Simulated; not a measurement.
# RuV, a composed functional: a self-consistent calculation at fixed positions

Program: an electronic-structure code (development build), plane waves with its own PAW datasets. The cell matches entry 1527436 of the Crystallography Open Database, at 1.022 times its volume per atom.

## Input

Lengths are in Å, energies in eV and positions fractional. Keys for the starting density, mixing and convergence are left out.

```yaml
crystal:
  lattice:
    - [2.98141031, 0.0, 0.0]
    - [0.0, 2.98141031, 0.0]
    - [0.0, 0.0, 3.11235063]
  atoms:
    - { symbol: Ru, position: [0.0, 0.0, 0.0], spin: 2.0 }
    - { symbol: V, position: [0.5, 0.5, 0.5], spin: -2.0 }
kpoints:
  mp_grid: { grid: [4, 4, 4], shift: [0, 0, 0] }
magnetization:
  spin_polarized: true
scf:
  occupations: { method: fermi_dirac }
hamiltonian:
  pseudopotentials: { kind: paw }
  xc: { preset: r2scan0, exx: 0.061 }
basis:
  ecutwfc: 500
```

## Result

The hybrid ran on the mesh above. Its free energy and density were then corrected to a 6×6×6 mesh, by adding the change that an r2SCAN run showed between the two meshes.

- Free energy: -8807.4649 eV per cell, -4403.7324 eV per atom (its zero depends on the PAW datasets)
- Valence electrons: 29
- k-points at the start of the run: 18
- Spin: collinear
- Total spin moment of the cell: about -0.9 μB

Electrons near each atom are the smooth valence density's integral over a sphere (radii in Å: Ru 1.40, V 1.40). The spheres may overlap, only waves up to 11 Å⁻¹ are summed, and the values aren't ionic charges. The spin moments are the program's own, from other spheres that don't overlap.

| Atom | Electrons | Spin moment, μB |
|---|---|---|
| Ru 1 | 15.35 | 0.10 |
| V 2 | 12.44 | -1.13 |

Long-wave Fourier components of the smooth valence density, as its integral over the cell times exp(-iG·r), in electrons:

| h k l | d, Å | Re | Im |
|---|---|---|---|
| 0 0 1 | 3.112 | 1.45 | 0.00 |
| 0 1 0 | 2.981 | 1.33 | 0.00 |
| 1 0 0 | 2.981 | 1.33 | 0.00 |
| 0 1 1 | 2.153 | 12.6 | 0.00 |
| 0 1 -1 | 2.153 | 12.6 | 0.00 |
| 1 0 1 | 2.153 | 12.6 | 0.00 |
| 1 0 -1 | 2.153 | 12.6 | 0.00 |
| 1 1 0 | 2.108 | 12.2 | 0.00 |
| 1 -1 0 | 2.108 | 12.2 | 0.00 |
| 1 1 1 | 1.745 | -0.34 | 0.00 |
| 1 1 -1 | 1.745 | -0.34 | 0.00 |
| 1 -1 1 | 1.745 | -0.34 | 0.00 |
| 1 -1 -1 | 1.745 | -0.34 | 0.00 |
| 0 0 2 | 1.556 | 7.29 | 0.00 |

This state isn't known to be the ground state.
